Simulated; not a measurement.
# O5Bi4, a composed functional: a self-consistent calculation at fixed positions

Program: an electronic-structure code (development build), plane waves with its own PAW datasets. The system is an isolated atom, molecule or cluster in a periodic box.

## Input

Lengths are in Å, energies in eV and positions fractional. Keys for the starting density, mixing and convergence are left out.

```yaml
crystal:
  lattice:
    - [18.601693, 0.0, 0.0]
    - [0.0, 18.601693, 0.0]
    - [0.0, 0.0, 18.601693]
  atoms:
    - { symbol: O, position: [0.5, 0.5, 0.5] }
    - { symbol: Bi, position: [0.399540895, 0.5, 0.434907149] }
    - { symbol: Bi, position: [0.5, 0.399540895, 0.565092851] }
    - { symbol: Bi, position: [0.5, 0.600459105, 0.565092851] }
    - { symbol: Bi, position: [0.600459105, 0.5, 0.434907149] }
    - { symbol: O, position: [0.399540895, 0.399540895, 0.5] }
    - { symbol: O, position: [0.600459105, 0.399540895, 0.5] }
    - { symbol: O, position: [0.600459105, 0.600459105, 0.5] }
    - { symbol: O, position: [0.299081791, 0.5, 0.5] }
kpoints:
  mp_grid: { grid: [1, 1, 1], shift: [0, 0, 0] }
magnetization:
  spin_polarized: false
scf:
  occupations: { method: fermi_dirac }
hamiltonian:
  pseudopotentials: { kind: paw }
  xc:
    exchange: pbe
    correlation: pbe
    exx: [{ coeff: 0.367, omega: 0.573 }, { coeff: 0.072 }]
basis:
  ecutwfc: 420
```

## Result

- Free energy: -52426.0555 eV per cell, -5825.1173 eV per atom (its zero depends on the PAW datasets)
- Valence electrons: 90
- k-points at the start of the run: 1
- Spin: not polarised

Electrons near each atom are the smooth valence density's integral over a sphere (radii in Å: O 0.95, Bi 1.40). The spheres may overlap, only waves up to 11 Å⁻¹ are summed, and the values aren't ionic charges.

| Atom | Electrons |
|---|---|
| O 1 | 5.76 |
| Bi 2 | 12.69 |
| Bi 3 | 12.65 |
| Bi 4 | 12.69 |
| Bi 5 | 12.67 |
| O 6 | 5.53 |
| O 7 | 5.55 |
| O 8 | 5.53 |
| O 9 | 5.37 |

Long-wave Fourier components of the smooth valence density, as its integral over the cell times exp(-iG·r), in electrons:

| h k l | d, Å | Re | Im |
|---|---|---|---|
| 0 0 1 | 18.602 | -83.9 | 0.07 |
| 0 1 0 | 18.602 | -79.4 | -3.60 |
| 1 0 0 | 18.602 | -74.9 | -2.42 |
| 0 1 1 | 13.153 | 74.0 | 5.59 |
| 0 1 -1 | 13.153 | 74.0 | 1.57 |
| 1 0 1 | 13.153 | 69.5 | 0.23 |
| 1 0 -1 | 13.153 | 69.6 | 4.56 |
| 1 1 0 | 13.153 | 63.3 | 5.96 |
| 1 -1 0 | 13.153 | 67.6 | 0.25 |
| 1 1 1 | 10.740 | -58.6 | -5.83 |
| 1 1 -1 | 10.740 | -58.6 | -6.00 |
| 1 -1 1 | 10.740 | -62.9 | -0.15 |
| 1 -1 -1 | 10.740 | -62.9 | -0.31 |
| 0 0 2 | 9.301 | 67.6 | -0.07 |

This state isn't known to be the ground state.
